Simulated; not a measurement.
# ZnO, a composed functional: a self-consistent calculation at fixed positions

Program: an electronic-structure code (development build), plane waves with its own PAW datasets. The cell is a known structure type with other elements put in, then strained and with its atoms displaced. It was generated, and needn't be a real material.

## Input

Lengths are in Å, energies in eV and positions fractional. Keys for the starting density, mixing and convergence are left out.

```yaml
crystal:
  lattice:
    - [0.004296, 2.282338, 2.250948]
    - [2.256561, 0.003018, 2.252226]
    - [2.269913, 2.296968, -0.010335]
  atoms:
    - { symbol: Zn, position: [0.988326, 0.000496, 0.069933] }
    - { symbol: O, position: [0.563914, 0.474501, 0.392325] }
kpoints:
  mp_grid: { grid: [7, 7, 7], shift: [0.5, 0.5, 0.0] }
magnetization:
  spin_polarized: false
scf:
  occupations: { method: gaussian, width: 0.0594 }
  lower_state_search: "off"
hamiltonian:
  pseudopotentials: { kind: paw }
  xc: { exchange: { b88: 0.44, slater: 0.56 }, correlation: lda }
basis:
  ecutwfc: 420
```

## Result

- Free energy: -3861.2660 eV per cell, -1930.6330 eV per atom (its zero depends on the PAW datasets)
- Energy extrapolated to zero smearing: -3861.2660 eV per cell
- Valence electrons: 18
- k-points at the start of the run: 172
- Spin: not polarised

Electrons near each atom are the smooth valence density's integral over a sphere (radii in Å: Zn 1.40, O 0.95). The spheres may overlap, only waves up to 11 Å⁻¹ are summed, and the values aren't ionic charges.

| Atom | Electrons |
|---|---|
| Zn 1 | 11.57 |
| O 2 | 5.64 |

Long-wave Fourier components of the smooth valence density, as its integral over the cell times exp(-iG·r), in electrons:

| h k l | d, Å | Re | Im |
|---|---|---|---|
| 0 0 1 | 2.634 | 3.89 | -5.90 |
| 1 1 1 | 2.618 | 3.57 | -4.54 |
| 0 1 0 | 2.614 | 3.75 | -0.68 |
| 1 0 0 | 2.612 | 4.01 | 2.17 |
| 1 0 1 | 2.288 | 10.1 | -1.60 |
| 0 1 1 | 2.261 | 8.76 | -0.46 |
| 1 1 0 | 2.257 | 10.4 | -0.33 |
| 1 1 2 | 1.615 | 4.60 | -2.02 |
| 0 1 -1 | 1.611 | 6.60 | 1.24 |
| 2 1 1 | 1.603 | 7.08 | -1.47 |
| 1 -1 0 | 1.602 | 6.99 | -0.68 |
| 1 0 -1 | 1.600 | 5.57 | 0.82 |
| 1 2 1 | 1.594 | 6.56 | -0.79 |
| 1 0 2 | 1.382 | 2.27 | -4.40 |

This state isn't known to be the ground state.
